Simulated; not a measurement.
# Co2Sn2Ni2, PBE0: a self-consistent calculation at fixed positions

Program: an electronic-structure code (development build), plane waves with its own PAW datasets. The cell is a crystal's, with a point defect. It was generated, and needn't be a real material.

## Input

Lengths are in Å, energies in eV and positions fractional. Keys for the starting density, mixing and convergence are left out.

```yaml
crystal:
  lattice:
    - [2.115652, 3.680392, -0.054259]
    - [-2.047075, 3.640798, -0.057427]
    - [0.004005, -0.08151, 5.111535]
  atoms:
    - { symbol: Co, position: [0.320719, 0.322262, 0.25424] }
    - { symbol: Sn, position: [0.640699, 0.704958, 0.740439] }
    - { symbol: Ni, position: [0.327812, 0.317091, 0.737429] }
    - { symbol: Ni, position: [0.711554, 0.650432, 0.286522] }
    - { symbol: Sn, position: [0.027183, 0.994181, 0.030825] }
    - { symbol: Co, position: [0.980713, 0.999175, 0.516861] }
kpoints:
  mp_grid: { grid: [3, 3, 2], shift: [0, 0, 0] }
magnetization:
  spin_polarized: false
scf:
  occupations: { method: fermi_dirac }
hamiltonian:
  pseudopotentials: { kind: paw }
  xc: pbe0
basis:
  ecutwfc: 420
```

## Result

The hybrid ran on the mesh above. Its free energy and density were then corrected to a 5×5×4 mesh, by adding the change that a PBE run showed between the two meshes.

- Free energy: -33975.9243 eV per cell, -5662.6540 eV per atom (its zero depends on the PAW datasets)
- Valence electrons: 98
- k-points at the start of the run: 10
- Spin: not polarised

Electrons near each atom are the smooth valence density's integral over a sphere (radii in Å: Co 1.39, Sn 1.40, Ni 1.38). The spheres may overlap, only waves up to 11 Å⁻¹ are summed, and the values aren't ionic charges.

| Atom | Electrons |
|---|---|
| Co 1 | 16.94 |
| Sn 2 | 12.83 |
| Ni 3 | 18.28 |
| Ni 4 | 18.14 |
| Sn 5 | 12.57 |
| Co 6 | 16.98 |

Long-wave Fourier components of the smooth valence density, as its integral over the cell times exp(-iG·r), in electrons:

| h k l | d, Å | Re | Im |
|---|---|---|---|
| 0 0 1 | 5.110 | -10.2 | -4.16 |
| 1 1 0 | 3.659 | -9.64 | 3.91 |
| 1 0 0 | 3.648 | 0.58 | -3.82 |
| 0 1 0 | 3.589 | -0.22 | -4.50 |
| 1 1 -1 | 3.020 | 3.32 | -4.29 |
| 1 0 -1 | 2.988 | -9.82 | -1.88 |
| 0 1 -1 | 2.961 | -6.29 | -6.79 |
| 1 0 1 | 2.950 | 3.88 | -8.15 |
| 1 1 1 | 2.932 | -6.27 | 2.36 |
| 0 1 1 | 2.914 | 2.05 | 3.78 |
| 0 0 2 | 2.555 | -24.4 | -1.78 |
| 1 1 -2 | 2.126 | 33.4 | 2.51 |
| 2 1 0 | 2.122 | 51.3 | 0.52 |
| 1 0 -2 | 2.106 | 35.4 | 9.40 |

This state isn't known to be the ground state.
